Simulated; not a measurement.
# Nb2C2S2, HSE06: a self-consistent calculation at fixed positions

Program: an electronic-structure code (development build), plane waves with its own PAW datasets. The cell is a known structure type with other elements put in, then strained and with its atoms displaced. It was generated, and needn't be a real material.

## Input

Lengths are in Å, energies in eV and positions fractional. Keys for the starting density, mixing and convergence are left out.

```yaml
crystal:
  lattice:
    - [0.091003, 0.002622, 4.263145]
    - [3.161358, 0.028577, 0.066216]
    - [1.584551, 5.534848, -2.095169]
  atoms:
    - { symbol: Nb, position: [0.62844, 0.82509, 0.25063], spin: 1.0 }
    - { symbol: Nb, position: [0.360508, 0.110933, 0.745514], spin: -1.0 }
    - { symbol: C, position: [0.2745, 0.484134, 0.006936] }
    - { symbol: C, position: [0.759075, 0.471421, 0.989979] }
    - { symbol: S, position: [0.185671, 0.785857, 0.411874] }
    - { symbol: S, position: [0.75579, 0.193953, 0.555679] }
kpoints:
  mp_grid: { grid: [3, 4, 2], shift: [0, 0, 0] }
magnetization:
  spin_polarized: true
scf:
  occupations: { method: methfessel_paxton, width: 0.0838 }
hamiltonian:
  pseudopotentials: { kind: paw }
  xc: hse06
basis:
  ecutwfc: 420
```

## Result

The hybrid ran on the mesh above. Its free energy and density were then corrected to a 5×6×3 mesh, by adding the change that a PBE run showed between the two meshes.

- Free energy: -11413.7220 eV per cell, -1902.2870 eV per atom (its zero depends on the PAW datasets)
- Valence electrons: 46
- k-points at the start of the run: 14
- Spin: collinear
- Total spin moment of the cell: about -0.1 μB

Electrons near each atom are the smooth valence density's integral over a sphere (radii in Å: Nb 1.40, C 1.06, S 1.32). The spheres may overlap, only waves up to 11 Å⁻¹ are summed, and the values aren't ionic charges. The spin moments are the program's own, from other spheres that don't overlap.

| Atom | Electrons | Spin moment, μB |
|---|---|---|
| Nb 1 | 12.03 | -0.01 |
| Nb 2 | 11.75 | -0.02 |
| C 3 | 3.60 | -0.01 |
| C 4 | 3.48 | -0.03 |
| S 5 | 5.92 | 0.00 |
| S 6 | 5.98 | 0.00 |

Long-wave Fourier components of the smooth valence density, as its integral over the cell times exp(-iG·r), in electrons:

| h k l | d, Å | Re | Im |
|---|---|---|---|
| 0 0 1 | 5.521 | -1.84 | -0.81 |
| 1 0 0 | 3.976 | -10.3 | -0.06 |
| 1 0 -1 | 3.974 | -11.0 | -0.18 |
| 0 1 1 | 3.051 | 6.64 | 1.70 |
| 0 1 0 | 3.023 | 5.21 | 1.18 |
| 1 0 1 | 2.786 | 6.21 | -0.35 |
| 1 0 -2 | 2.784 | 5.94 | 0.06 |
| 0 0 2 | 2.761 | -5.34 | 0.36 |
| 1 1 0 | 2.590 | -6.77 | -1.61 |
| 1 -1 -1 | 2.488 | -6.90 | 2.03 |
| 0 1 2 | 2.419 | -11.5 | -2.53 |
| 0 1 -1 | 2.376 | -13.1 | -1.79 |
| 1 1 1 | 2.359 | -2.61 | -1.02 |
| 1 1 -1 | 2.332 | -1.75 | -0.23 |

This state isn't known to be the ground state.
